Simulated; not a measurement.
# Ge3Ag4Ho2, r2SCAN: a self-consistent calculation at fixed positions

Program: an electronic-structure code (development build), plane waves with its own PAW datasets. The system is an isolated atom, molecule or cluster in a periodic box.

## Input

Lengths are in Å, energies in eV and positions fractional. Keys for the starting density, mixing and convergence are left out.

```yaml
crystal:
  lattice:
    - [13.597737, 0.0, 0.0]
    - [0.0, 14.665215, 0.0]
    - [0.0, 0.0, 14.608779]
  atoms:
    - { symbol: Ge, position: [0.37893056, 0.323265421, 0.462889009] }
    - { symbol: Ge, position: [0.497571252, 0.401174582, 0.324514245] }
    - { symbol: Ag, position: [0.451771857, 0.50834754, 0.675485755] }
    - { symbol: Ho, position: [0.651356911, 0.500560311, 0.64843389], spin: 4 }
    - { symbol: Ag, position: [0.624526761, 0.619832905, 0.490737346] }
    - { symbol: Ag, position: [0.571724124, 0.327037698, 0.47130959] }
    - { symbol: Ge, position: [0.496652816, 0.484483471, 0.501139709] }
    - { symbol: Ho, position: [0.444709698, 0.676734579, 0.570336653], spin: 4 }
    - { symbol: Ag, position: [0.348643089, 0.489651694, 0.387153651] }
kpoints:
  mp_grid: { grid: [1, 1, 1], shift: [0.0, 0.0, 0.0] }
magnetization:
  spin_polarized: true
scf:
  occupations: { method: gaussian, width: 0.0295 }
hamiltonian:
  pseudopotentials: { kind: paw }
  xc: r2scan
basis:
  ecutwfc: 500
```

## Result

- Free energy: -65977.1879 eV per cell, -7330.7987 eV per atom (its zero depends on the PAW datasets)
- Energy extrapolated to zero smearing: -65977.1879 eV per cell
- Valence electrons: 160
- k-points at the start of the run: 1
- Spin: collinear
- Total spin moment of the cell: about 8.0 μB

Electrons near each atom are the smooth valence density's integral over a sphere (radii in Å: Ge 1.40, Ag 1.40, Ho 1.40). The spheres may overlap, only waves up to 11 Å⁻¹ are summed, and the values aren't ionic charges. The spin moments are the program's own, from other spheres that don't overlap.

| Atom | Electrons | Spin moment, μB |
|---|---|---|
| Ge 1 | 12.60 | 0.07 |
| Ge 2 | 12.66 | 0.04 |
| Ag 3 | 18.09 | 0.01 |
| Ho 4 | 18.89 | 3.22 |
| Ag 5 | 18.07 | 0.01 |
| Ag 6 | 18.07 | 0.07 |
| Ge 7 | 12.97 | 0.02 |
| Ho 8 | 18.88 | 3.20 |
| Ag 9 | 18.03 | 0.06 |

Long-wave Fourier components of the smooth valence density, as its integral over the cell times exp(-iG·r), in electrons:

| h k l | d, Å | Re | Im |
|---|---|---|---|
| 0 1 0 | 14.665 | -120 | -7.44 |
| 0 0 1 | 14.609 | -123 | 9.60 |
| 1 0 0 | 13.598 | -127 | 0.16 |
| 0 1 1 | 10.350 | 66.6 | -6.27 |
| 0 1 -1 | 10.350 | 109 | 15.2 |
| 1 1 0 | 9.971 | 88.5 | 5.43 |
| 1 -1 0 | 9.971 | 98.9 | -7.89 |
| 1 0 1 | 9.953 | 82.7 | -9.22 |
| 1 0 -1 | 9.953 | 113 | 6.83 |
| 1 1 1 | 8.236 | -28.2 | 11.2 |
| 1 1 -1 | 8.236 | -98.0 | -15.3 |
| 1 -1 1 | 8.236 | -77.2 | 9.86 |
| 1 -1 -1 | 8.236 | -70.4 | 1.39 |
| 0 2 0 | 7.333 | 42.8 | 6.92 |

This state isn't known to be the ground state.
